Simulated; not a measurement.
# TiGaCo2, r2SCAN +U with spin-orbit coupling: a self-consistent calculation at fixed positions

Program: an electronic-structure code (development build), plane waves with its own PAW datasets. The cell matches entry 1524094 of the Crystallography Open Database, at 1.010 times its volume per atom.

## Input

Lengths are in Å, energies in eV and positions fractional. Keys for the starting density, mixing and convergence are left out.

```yaml
crystal:
  lattice:
    - [0.0, 2.931767, 2.931767]
    - [2.931767, 0.0, 2.931767]
    - [2.931767, 2.931767, 0.0]
  atoms:
    - { symbol: Ti, position: [0.5, 0.5, 0.5] }
    - { symbol: Ga, position: [0.0, 0.0, 0.0] }
    - { symbol: Co, position: [0.25, 0.25, 0.25] }
    - { symbol: Co, position: [0.75, 0.75, 0.75] }
kpoints:
  mp_grid: { grid: [5, 5, 5], shift: [0.0, 0.0, 0.0] }
magnetization:
  noncollinear: true
  spin_orbit: true
scf:
  occupations: { method: fermi_dirac }
hamiltonian:
  pseudopotentials: { kind: paw_fr }
  xc: r2scan
  hubbard:
    projectors: all-electron-ortho-atomic
    sites: [{ species: Ti, l: d, u: 2.62, j: 0.85 }]
basis:
  ecutwfc: 500
```

## Result

- Free energy: -16551.6460 eV per cell, -4137.9115 eV per atom (its zero depends on the PAW datasets)
- Energy extrapolated to zero smearing: -16551.5835 eV per cell
- Valence electrons: 59
- k-points at the start of the run: 10
- Spin: spinor wavefunctions, with every site's spin moment under 0.01 μB

Electrons near each atom are the smooth valence density's integral over a sphere (radii in Å: Ti 1.40, Ga 1.40, Co 1.39). The spheres may overlap, only waves up to 11 Å⁻¹ are summed, and the values aren't ionic charges.

| Atom | Electrons |
|---|---|
| Ti 1 | 11.30 |
| Ga 2 | 12.62 |
| Co 3 | 17.06 |
| Co 4 | 17.06 |

Eigenvalues of the Hubbard occupation matrices (spin and orbital together):

- Ti 1 3d: 0.17 0.17 0.17 0.17 0.35 0.35 0.37 0.37 0.37 0.37

Long-wave Fourier components of the smooth valence density, as its integral over the cell times exp(-iG·r), in electrons:

| h k l | d, Å | Re | Im |
|---|---|---|---|
| 0 0 1 | 3.385 | 1.76 | 0.00 |
| 0 1 0 | 3.385 | 1.76 | 0.00 |
| 1 0 0 | 3.385 | 1.76 | 0.00 |
| 1 1 1 | 3.385 | 1.76 | 0.00 |
| 0 1 1 | 2.932 | -8.89 | 0.00 |
| 1 0 1 | 2.932 | -8.89 | 0.00 |
| 1 1 0 | 2.932 | -8.89 | 0.00 |
| 0 1 -1 | 2.073 | 31.8 | 0.00 |
| 1 0 -1 | 2.073 | 31.8 | 0.00 |
| 1 1 2 | 2.073 | 31.8 | 0.00 |
| 1 -1 0 | 2.073 | 31.8 | 0.00 |
| 1 2 1 | 2.073 | 31.8 | 0.00 |
| 2 1 1 | 2.073 | 31.8 | 0.00 |
| 0 1 2 | 1.768 | 2.26 | 0.00 |

A later search on this cell and these settings reached a lower state, so the state above isn't the ground state.
